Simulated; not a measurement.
# Tl3Cl3, LDA: a self-consistent calculation at fixed positions

Program: an electronic-structure code (development build), plane waves with its own PAW datasets. The cell is a slab in vacuum. It was generated, and needn't be a real material.

## Input

Lengths are in Å, energies in eV and positions fractional. Keys for the starting density, mixing and convergence are left out.

```yaml
crystal:
  lattice:
    - [3.95309, 0.0, 0.0]
    - [0.076357, 3.930686, 0.0]
    - [0.0, 0.0, 26.83900003]
  atoms:
    - { symbol: Tl, position: [0.927555, 0.030016, 0.38822577] }
    - { symbol: Tl, position: [0.942351, 0.021412, 0.52742241] }
    - { symbol: Tl, position: [0.907423, 0.975004, 0.6832967] }
    - { symbol: Cl, position: [0.550395, 0.477587, 0.31670331] }
    - { symbol: Cl, position: [0.453554, 0.480116, 0.47116458] }
    - { symbol: Cl, position: [0.472078, 0.481033, 0.60641634] }
kpoints:
  mp_grid: { grid: [5, 5, 1], shift: [0.5, 0.0, 0.0] }
magnetization:
  spin_polarized: false
scf:
  occupations: { method: fermi_dirac, width: 0.0773 }
  lower_state_search: "off"
hamiltonian:
  pseudopotentials: { kind: paw }
  xc: lda
efield:
  axis: 3
  dipole_correction: true
basis:
  ecutwfc: 420
```

## Result

- Free energy: -36574.8744 eV per cell, -6095.8124 eV per atom (its zero depends on the PAW datasets)
- Energy extrapolated to zero smearing: -36574.8331 eV per cell
- Valence electrons: 60
- k-points at the start of the run: 13
- Spin: not polarised

Electrons near each atom are the smooth valence density's integral over a sphere (radii in Å: Tl 1.40, Cl 1.28). The spheres may overlap, only waves up to 11 Å⁻¹ are summed, and the values aren't ionic charges.

| Atom | Electrons |
|---|---|
| Tl 1 | 11.09 |
| Tl 2 | 11.12 |
| Tl 3 | 11.09 |
| Cl 4 | 6.00 |
| Cl 5 | 6.11 |
| Cl 6 | 6.06 |

Long-wave Fourier components of the smooth valence density, as its integral over the cell times exp(-iG·r), in electrons:

| h k l | d, Å | Re | Im |
|---|---|---|---|
| 0 0 1 | 26.839 | -42.8 | 2.30 |
| 0 0 2 | 13.419 | 8.85 | -0.41 |
| 0 0 3 | 8.946 | 10.4 | -3.33 |
| 0 0 4 | 6.710 | -4.63 | 2.83 |
| 0 0 5 | 5.368 | -8.89 | 3.54 |
| 0 0 6 | 4.473 | 11.2 | -10.3 |
| 1 0 0 | 3.952 | 9.51 | 10.9 |
| 0 1 0 | 3.931 | 11.6 | -3.24 |
| 1 0 1 | 3.910 | -7.73 | -1.52 |
| 1 0 -1 | 3.910 | -6.13 | -11.4 |
| 0 1 1 | 3.889 | -10.6 | 9.02 |
| 0 1 -1 | 3.889 | -5.78 | -2.84 |
| 0 0 7 | 3.834 | -3.25 | 11.2 |
| 1 0 2 | 3.791 | 1.15 | -2.83 |

This state isn't known to be the ground state.
